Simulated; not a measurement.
# I3CsGe, PBE: a self-consistent calculation at fixed positions

Program: an electronic-structure code (development build), plane waves with its own PAW datasets. The cell matches entry 4123710 of the Crystallography Open Database, at 1.021 times its volume per atom.

## Input

Lengths are in Å, energies in eV and positions fractional. Keys for the starting density, mixing and convergence are left out.

```yaml
crystal:
  lattice:
    - [4.207656, 2.429287, 3.560766]
    - [-4.207656, 2.429287, 3.560766]
    - [0.0, -4.858584, 3.560766]
  atoms:
    - { symbol: I, position: [0.50693, 0.99874, 0.50693] }
    - { symbol: I, position: [0.50693, 0.50693, 0.99874] }
    - { symbol: I, position: [0.99874, 0.50693, 0.50693] }
    - { symbol: Cs, position: [0.01, 0.01, 0.01] }
    - { symbol: Ge, position: [0.53943, 0.53943, 0.53943] }
kpoints:
  mp_grid: { grid: [3, 3, 3], shift: [0.5, 0.5, 0.5] }
magnetization:
  spin_polarized: false
scf:
  occupations: { method: fermi_dirac }
  lower_state_search: "off"
hamiltonian:
  pseudopotentials: { kind: paw }
  xc: pbe
basis:
  ecutwfc: 420
```

## Result

- Free energy: -32508.5694 eV per cell, -6501.7139 eV per atom (its zero depends on the PAW datasets)
- Energy extrapolated to zero smearing: -32508.5687 eV per cell
- Valence electrons: 74
- k-points at the start of the run: 6
- Spin: not polarised

Electrons near each atom are the smooth valence density's integral over a sphere (radii in Å: I 1.40, Cs 1.40, Ge 1.40). The spheres may overlap, only waves up to 11 Å⁻¹ are summed, and the values aren't ionic charges.

| Atom | Electrons |
|---|---|
| I 1 | 15.10 |
| I 2 | 15.10 |
| I 3 | 15.10 |
| Cs 4 | 6.65 |
| Ge 5 | 12.54 |

Long-wave Fourier components of the smooth valence density, as its integral over the cell times exp(-iG·r), in electrons:

| h k l | d, Å | Re | Im |
|---|---|---|---|
| 0 0 1 | 6.020 | -20.2 | 4.02 |
| 0 1 0 | 6.020 | -20.2 | 4.02 |
| 1 0 0 | 6.020 | -20.2 | 4.02 |
| 1 0 1 | 4.308 | 1.85 | -6.19 |
| 0 1 1 | 4.308 | 1.85 | -6.19 |
| 1 1 0 | 4.308 | 1.85 | -6.19 |
| 0 1 -1 | 4.208 | 3.23 | 0.00 |
| 1 0 -1 | 4.208 | 3.23 | 0.00 |
| 1 -1 0 | 4.208 | 3.23 | 0.00 |
| 1 1 1 | 3.561 | 30.8 | 3.58 |
| 1 1 -1 | 3.449 | 27.7 | 1.39 |
| 1 -1 1 | 3.449 | 27.7 | 1.39 |
| 1 -1 -1 | 3.449 | 27.7 | -1.39 |
| 0 0 2 | 3.010 | 41.8 | -6.49 |

This state isn't known to be the ground state.
